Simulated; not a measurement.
# Ru2B2Gd2, PBE: a self-consistent calculation at fixed positions

Program: an electronic-structure code (development build), plane waves with its own PAW datasets. The cell is a known structure type with other elements put in, at an estimated volume. It was generated, and needn't be a real material.

## Input

Lengths are in Å, energies in eV and positions fractional. Keys for the starting density, mixing and convergence are left out.

```yaml
crystal:
  lattice:
    - [3.9715, 0.0, 0.0]
    - [0.0, 3.9715, 0.0]
    - [0.0, 0.0, 6.267984]
  atoms:
    - { symbol: Ru, position: [0.75, 0.25, 0.0] }
    - { symbol: Ru, position: [0.25, 0.75, 0.0] }
    - { symbol: B, position: [0.25, 0.25, 0.175] }
    - { symbol: B, position: [0.75, 0.75, 0.825] }
    - { symbol: Gd, position: [0.25, 0.25, 0.679] }
    - { symbol: Gd, position: [0.75, 0.75, 0.321] }
kpoints:
  mp_grid: { grid: [5, 5, 3], shift: [0.5, 0.5, 0.0] }
magnetization:
  spin_polarized: false
scf:
  occupations: { method: fermi_dirac }
  lower_state_search: "off"
hamiltonian:
  pseudopotentials: { kind: paw }
  xc: pbe
basis:
  ecutwfc: 420
```

## Result

- Free energy: -30721.6616 eV per cell, -5120.2769 eV per atom (its zero depends on the PAW datasets)
- Energy extrapolated to zero smearing: -30720.8816 eV per cell
- Valence electrons: 74
- k-points at the start of the run: 12
- Spin: not polarised

Electrons near each atom are the smooth valence density's integral over a sphere (radii in Å: Ru 1.40, B 1.15, Gd 1.40). The spheres may overlap, only waves up to 11 Å⁻¹ are summed, and the values aren't ionic charges.

| Atom | Electrons |
|---|---|
| Ru 1 | 15.52 |
| Ru 2 | 15.52 |
| B 3 | 2.77 |
| B 4 | 2.77 |
| Gd 5 | 16.01 |
| Gd 6 | 16.01 |

Long-wave Fourier components of the smooth valence density, as its integral over the cell times exp(-iG·r), in electrons:

| h k l | d, Å | Re | Im |
|---|---|---|---|
| 0 0 1 | 6.268 | 17.3 | 0.00 |
| 0 1 1 | 3.355 | 17.9 | 0.00 |
| 0 1 -1 | 3.355 | -17.9 | 0.00 |
| 1 0 1 | 3.355 | 17.9 | 0.00 |
| 1 0 -1 | 3.355 | -17.9 | 0.00 |
| 0 0 2 | 3.134 | 4.37 | 0.00 |
| 1 1 0 | 2.808 | -4.22 | 0.00 |
| 1 -1 0 | 2.808 | 4.22 | 0.00 |
| 1 1 1 | 2.563 | 23.4 | 0.00 |
| 1 1 -1 | 2.563 | 23.4 | 0.00 |
| 1 -1 1 | 2.563 | -23.4 | 0.00 |
| 1 -1 -1 | 2.563 | -23.4 | 0.00 |
| 0 1 2 | 2.460 | -14.9 | 0.00 |
| 0 1 -2 | 2.460 | 14.9 | 0.00 |

This state isn't known to be the ground state.
